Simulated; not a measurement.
# Pb2Cl2O2H2Ir3EuSc2, PBE: a self-consistent calculation at fixed positions

Program: an electronic-structure code (development build), plane waves with its own PAW datasets. The cell is a stack of two films. It was generated, and needn't be a real material.

## Input

Lengths are in Å, energies in eV and positions fractional. Keys for the starting density, mixing and convergence are left out.

```yaml
crystal:
  lattice:
    - [11.947847, 0.202447, 0.096082]
    - [0.562427, 6.236671, 0.017198]
    - [0.032501, 0.008327, 3.962559]
  atoms:
    - { symbol: Pb, position: [0.24498, 0.539841, 0.216217] }
    - { symbol: Pb, position: [0.630759, 0.630528, 0.272051] }
    - { symbol: Cl, position: [0.023368, 0.807323, 0.267845] }
    - { symbol: Cl, position: [0.854806, 0.349251, 0.226032] }
    - { symbol: O, position: [0.113869, 0.311435, 0.10235] }
    - { symbol: O, position: [0.758413, 0.855001, 0.403239] }
    - { symbol: H, position: [0.474196, 0.964905, 0.415251] }
    - { symbol: H, position: [0.405276, 0.203436, 0.074349] }
    - { symbol: Ir, position: [0.743364, 0.536053, 0.930759] }
    - { symbol: Ir, position: [0.740899, 0.029408, 0.927039] }
    - { symbol: Ir, position: [0.958516, 0.778031, 0.740065] }
    - { symbol: Eu, position: [0.456701, 0.781608, 0.733569] }
    - { symbol: Sc, position: [0.598575, 0.277872, 0.603849] }
    - { symbol: Sc, position: [0.313858, 0.280974, 0.867687] }
kpoints:
  mp_grid: { grid: [2, 3, 5], shift: [0.0, 0.0, 0.5] }
magnetization:
  spin_polarized: false
scf:
  occupations: { method: fermi_dirac }
  lower_state_search: "off"
hamiltonian:
  pseudopotentials: { kind: paw }
  xc: pbe
basis:
  ecutwfc: 420
```

## Result

- Free energy: -75953.0587 eV per cell, -5425.2185 eV per atom (its zero depends on the PAW datasets)
- Energy extrapolated to zero smearing: -75952.4670 eV per cell
- Valence electrons: 146
- k-points at the start of the run: 16
- Spin: not polarised

Electrons near each atom are the smooth valence density's integral over a sphere (radii in Å: Pb 1.40, Cl 1.28, O 0.95, H 0.66, Ir 1.40, Eu 1.40, Sc 1.40). The spheres may overlap, only waves up to 11 Å⁻¹ are summed, and the values aren't ionic charges.

| Atom | Electrons |
|---|---|
| Pb 1 | 12.25 |
| Pb 2 | 13.51 |
| Cl 3 | 6.68 |
| Cl 4 | 6.46 |
| O 5 | 5.36 |
| O 6 | 5.49 |
| H 7 | 0.73 |
| H 8 | 0.82 |
| Ir 9 | 17.10 |
| Ir 10 | 15.65 |
| Ir 11 | 16.06 |
| Eu 12 | 14.98 |
| Sc 13 | 9.61 |
| Sc 14 | 10.24 |

Long-wave Fourier components of the smooth valence density, as its integral over the cell times exp(-iG·r), in electrons:

| h k l | d, Å | Re | Im |
|---|---|---|---|
| 1 0 0 | 11.880 | -8.91 | 31.1 |
| 0 1 0 | 6.226 | -16.3 | 21.5 |
| 2 0 0 | 5.940 | -19.3 | -2.70 |
| 1 1 0 | 5.774 | -6.78 | 12.5 |
| 1 -1 0 | 5.288 | 14.4 | 2.91 |
| 2 1 0 | 4.547 | 8.88 | 31.2 |
| 2 -1 0 | 4.086 | 20.5 | -11.8 |
| 0 0 1 | 3.962 | 20.3 | 10.6 |
| 3 0 0 | 3.960 | 16.0 | -9.58 |
| 1 0 1 | 3.776 | -1.05 | -4.27 |
| 1 0 -1 | 3.741 | 12.7 | 12.8 |
| 3 1 0 | 3.515 | 3.68 | -12.8 |
| 0 1 1 | 3.349 | -10.4 | 6.36 |
| 0 1 -1 | 3.337 | -1.71 | -25.0 |

This state isn't known to be the ground state.
